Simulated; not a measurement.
# Ni6Mo2, PBE: a self-consistent calculation at fixed positions

Program: an electronic-structure code (development build), plane waves with its own PAW datasets. The cell matches entry 1522820 of the Crystallography Open Database, at 1.014 times its volume per atom.

## Input

Lengths are in Å, energies in eV and positions fractional. Keys for the starting density, mixing and convergence are left out.

```yaml
crystal:
  lattice:
    - [5.087293, 0.0, 0.0]
    - [0.0, 4.247448, 0.0]
    - [0.0, 0.0, 4.468459]
  atoms:
    - { symbol: Ni, position: [0.25, 0.0, 0.157] }
    - { symbol: Ni, position: [0.75, 0.0, 0.157] }
    - { symbol: Ni, position: [0.75, 0.5, 0.843] }
    - { symbol: Ni, position: [0.25, 0.5, 0.843] }
    - { symbol: Ni, position: [0.0, 0.5, 0.343] }
    - { symbol: Ni, position: [0.5, 0.0, 0.657] }
    - { symbol: Mo, position: [0.0, 0.0, 0.657] }
    - { symbol: Mo, position: [0.5, 0.5, 0.343] }
kpoints:
  mp_grid: { grid: [4, 4, 4], shift: [0.0, 0.0, 0.0] }
magnetization:
  spin_polarized: false
scf:
  occupations: { method: fermi_dirac }
  lower_state_search: "off"
hamiltonian:
  pseudopotentials: { kind: paw }
  xc: pbe
basis:
  ecutwfc: 420
```

## Result

- Free energy: -44951.2777 eV per cell, -5618.9097 eV per atom (its zero depends on the PAW datasets)
- Energy extrapolated to zero smearing: -44951.1655 eV per cell
- Valence electrons: 136
- k-points at the start of the run: 27
- Spin: not polarised

Electrons near each atom are the smooth valence density's integral over a sphere (radii in Å: Ni 1.38, Mo 1.40). The spheres may overlap, only waves up to 11 Å⁻¹ are summed, and the values aren't ionic charges.

| Atom | Electrons |
|---|---|
| Ni 1 | 18.00 |
| Ni 2 | 18.00 |
| Ni 3 | 18.00 |
| Ni 4 | 18.00 |
| Ni 5 | 18.04 |
| Ni 6 | 18.04 |
| Mo 7 | 12.84 |
| Mo 8 | 12.84 |

Long-wave Fourier components of the smooth valence density, as its integral over the cell times exp(-iG·r), in electrons:

| h k l | d, Å | Re | Im |
|---|---|---|---|
| 0 0 1 | 4.468 | 5.75 | 0.00 |
| 1 0 1 | 3.357 | 0.00 | -9.60 |
| 1 0 -1 | 3.357 | 0.00 | 9.60 |
| 1 1 0 | 3.260 | -11.6 | 0.00 |
| 1 -1 0 | 3.260 | -11.6 | 0.00 |
| 0 1 1 | 3.079 | 0.00 | -9.87 |
| 0 1 -1 | 3.079 | 0.00 | 9.87 |
| 1 1 1 | 2.634 | 6.76 | 0.00 |
| 1 1 -1 | 2.634 | 6.76 | 0.00 |
| 1 -1 1 | 2.634 | 6.76 | 0.00 |
| 1 -1 -1 | 2.634 | 6.76 | 0.00 |
| 2 0 0 | 2.544 | -12.3 | 0.00 |
| 0 0 2 | 2.234 | -30.8 | 0.00 |
| 2 0 1 | 2.211 | -43.0 | 0.00 |

This state isn't known to be the ground state.
